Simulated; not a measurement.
# La2Al2O6, r2SCAN: a self-consistent calculation at fixed positions

Program: an electronic-structure code (development build), plane waves with its own PAW datasets. The cell matches entry 1521190 of the Crystallography Open Database, at 1.002 times its volume per atom.

## Input

Lengths are in Å, energies in eV and positions fractional. Keys for the starting density, mixing and convergence are left out.

```yaml
crystal:
  lattice:
    - [2.68184939, 1.54836548, 4.36514294]
    - [-2.68184939, 1.54836548, 4.36514294]
    - [0.0, -3.09673096, 4.36514294]
  atoms:
    - { symbol: La, position: [0.25, 0.25, 0.25] }
    - { symbol: La, position: [0.75, 0.75, 0.75] }
    - { symbol: Al, position: [0.0, 0.0, 0.0] }
    - { symbol: Al, position: [0.5, 0.5, 0.5] }
    - { symbol: O, position: [0.7781, 0.7219, 0.25] }
    - { symbol: O, position: [0.25, 0.7781, 0.7219] }
    - { symbol: O, position: [0.7219, 0.25, 0.7781] }
    - { symbol: O, position: [0.2219, 0.2781, 0.75] }
    - { symbol: O, position: [0.75, 0.2219, 0.2781] }
    - { symbol: O, position: [0.2781, 0.75, 0.2219] }
kpoints:
  mp_grid: { grid: [4, 4, 4], shift: [0.5, 0.5, 0.5] }
magnetization:
  spin_polarized: false
scf:
  occupations: { method: fermi_dirac }
  lower_state_search: "off"
hamiltonian:
  pseudopotentials: { kind: paw }
  xc: r2scan
basis:
  ecutwfc: 500
```

## Result

- Free energy: -17042.2450 eV per cell, -1704.2245 eV per atom (its zero depends on the PAW datasets)
- Energy extrapolated to zero smearing: -17042.2450 eV per cell
- Valence electrons: 64
- k-points at the start of the run: 10
- Spin: not polarised

Electrons near each atom are the smooth valence density's integral over a sphere (radii in Å: La 1.40, Al 1.40, O 0.95). The spheres may overlap, only waves up to 11 Å⁻¹ are summed, and the values aren't ionic charges.

| Atom | Electrons |
|---|---|
| La 1 | 8.17 |
| La 2 | 8.17 |
| Al 3 | 3.97 |
| Al 4 | 3.97 |
| O 5 | 5.85 |
| O 6 | 5.85 |
| O 7 | 5.85 |
| O 8 | 5.85 |
| O 9 | 5.85 |
| O 10 | 5.85 |

Long-wave Fourier components of the smooth valence density, as its integral over the cell times exp(-iG·r), in electrons:

| h k l | d, Å | Re | Im |
|---|---|---|---|
| 0 1 1 | 3.789 | 0.71 | 0.00 |
| 1 0 1 | 3.789 | 0.71 | 0.00 |
| 1 1 0 | 3.789 | 0.71 | 0.00 |
| 1 -1 0 | 2.682 | -1.74 | 0.00 |
| 0 1 -1 | 2.682 | -1.74 | 0.00 |
| 1 0 -1 | 2.682 | -1.74 | 0.00 |
| 1 1 2 | 2.676 | -1.23 | 0.00 |
| 2 1 1 | 2.676 | -1.23 | 0.00 |
| 1 2 1 | 2.676 | -1.23 | 0.00 |
| 0 1 2 | 2.285 | 5.11 | 0.00 |
| 0 2 1 | 2.285 | -5.11 | 0.00 |
| 1 0 2 | 2.285 | -5.11 | 0.00 |
| 1 2 0 | 2.285 | 5.11 | 0.00 |
| 2 0 1 | 2.285 | 5.11 | 0.00 |

This state isn't known to be the ground state.
